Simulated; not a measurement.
# Bi10O10I10, r2SCAN: a self-consistent calculation at fixed positions

Program: an electronic-structure code (development build), plane waves with its own PAW datasets. The cell is a slab in vacuum. It was generated, and needn't be a real material.

## Input

Lengths are in Å, energies in eV and positions fractional. Keys for the starting density, mixing and convergence are left out.

```yaml
crystal:
  lattice:
    - [3.958032, 0.0, 0.0]
    - [-0.049482, -12.053773, 0.0]
    - [0.0, 0.0, 25.739711]
  atoms:
    - { symbol: Bi, position: [0.013055, 0.020748, 0.060092] }
    - { symbol: Bi, position: [0.946419, 0.803874, 0.176348] }
    - { symbol: Bi, position: [0.995243, 0.584401, 0.29352] }
    - { symbol: Bi, position: [0.986141, 0.362251, 0.403666] }
    - { symbol: Bi, position: [0.967829, 0.146692, 0.518713] }
    - { symbol: Bi, position: [0.506966, 0.759254, 0.057037] }
    - { symbol: Bi, position: [0.475606, 0.53844, 0.170634] }
    - { symbol: Bi, position: [0.482733, 0.330958, 0.291318] }
    - { symbol: Bi, position: [0.50095, 0.105666, 0.401667] }
    - { symbol: Bi, position: [0.433602, 0.896117, 0.516418] }
    - { symbol: O, position: [0.971912, 0.847898, 0.09098] }
    - { symbol: O, position: [0.98491, 0.62246, 0.205048] }
    - { symbol: O, position: [0.995391, 0.401006, 0.320352] }
    - { symbol: O, position: [0.976529, 0.192512, 0.433965] }
    - { symbol: O, position: [0.949648, 0.966405, 0.546086] }
    - { symbol: O, position: [0.500982, 0.950102, 0.025109] }
    - { symbol: O, position: [0.494851, 0.731466, 0.14518] }
    - { symbol: O, position: [0.492781, 0.508823, 0.256018] }
    - { symbol: O, position: [0.528617, 0.299666, 0.376905] }
    - { symbol: O, position: [0.467337, 0.084736, 0.486968] }
    - { symbol: I, position: [0.011783, 0.538103, 0.06304] }
    - { symbol: I, position: [0.014898, 0.320113, 0.180142] }
    - { symbol: I, position: [0.951662, 0.106693, 0.297099] }
    - { symbol: I, position: [0.928769, 0.891326, 0.414138] }
    - { symbol: I, position: [0.952946, 0.671891, 0.529884] }
    - { symbol: I, position: [0.478402, 0.250221, 0.045596] }
    - { symbol: I, position: [0.485802, 0.01722, 0.161513] }
    - { symbol: I, position: [0.494798, 0.802311, 0.282988] }
    - { symbol: I, position: [0.438293, 0.594545, 0.391291] }
    - { symbol: I, position: [0.465604, 0.366466, 0.507799] }
kpoints:
  mp_grid: { grid: [5, 2, 1], shift: [0.5, 0.0, 0.0] }
magnetization:
  spin_polarized: false
scf:
  occupations: { method: fermi_dirac, width: 0.1074 }
  lower_state_search: "off"
hamiltonian:
  pseudopotentials: { kind: paw }
  xc: r2scan
basis:
  ecutwfc: 500
```

## Result

- Free energy: -205077.1932 eV per cell, -6835.9064 eV per atom (its zero depends on the PAW datasets)
- Energy extrapolated to zero smearing: -205077.1781 eV per cell
- Valence electrons: 380
- k-points at the start of the run: 6
- Spin: not polarised

Electrons near each atom are the smooth valence density's integral over a sphere (radii in Å: Bi 1.40, O 0.95, I 1.40). The spheres may overlap, only waves up to 11 Å⁻¹ are summed, and the values aren't ionic charges.

| Atom | Electrons |
|---|---|
| Bi 1 | 12.56 |
| Bi 2 | 12.69 |
| Bi 3 | 12.61 |
| Bi 4 | 12.83 |
| Bi 5 | 12.68 |
| Bi 6 | 12.55 |
| Bi 7 | 12.58 |
| Bi 8 | 12.67 |
| Bi 9 | 12.63 |
| Bi 10 | 12.56 |
| O 11 | 5.69 |
| O 12 | 5.67 |
| O 13 | 5.75 |
| O 14 | 5.72 |
| O 15 | 5.63 |
| O 16 | 5.56 |
| O 17 | 5.70 |
| O 18 | 5.69 |
| O 19 | 5.77 |
| O 20 | 5.73 |
| I 21 | 15.09 |
| I 22 | 15.10 |
| I 23 | 15.12 |
| I 24 | 15.12 |
| I 25 | 15.07 |
| I 26 | 15.08 |
| I 27 | 15.14 |
| I 28 | 15.14 |
| I 29 | 15.14 |
| I 30 | 15.13 |

Long-wave Fourier components of the smooth valence density, as its integral over the cell times exp(-iG·r), in electrons:

| h k l | d, Å | Re | Im |
|---|---|---|---|
| 0 0 1 | 25.740 | -49.6 | -199 |
| 0 0 2 | 12.870 | 46.5 | -19.9 |
| 0 1 0 | 12.054 | 4.88 | 0.20 |
| 0 1 1 | 10.916 | -2.82 | 40.5 |
| 0 1 -1 | 10.916 | -6.15 | 7.20 |
| 0 1 2 | 8.798 | 70.0 | -18.3 |
| 0 1 -2 | 8.798 | 3.65 | 0.89 |
| 0 0 3 | 8.580 | -34.5 | -45.9 |
| 0 1 3 | 6.990 | -22.6 | -30.7 |
| 0 1 -3 | 6.990 | -3.92 | 2.51 |
| 0 0 4 | 6.435 | 27.4 | -43.4 |
| 0 2 0 | 6.027 | -0.98 | 2.86 |
| 0 2 1 | 5.868 | 6.07 | 0.10 |
| 0 2 -1 | 5.868 | 1.26 | 1.71 |

This state isn't known to be the ground state.
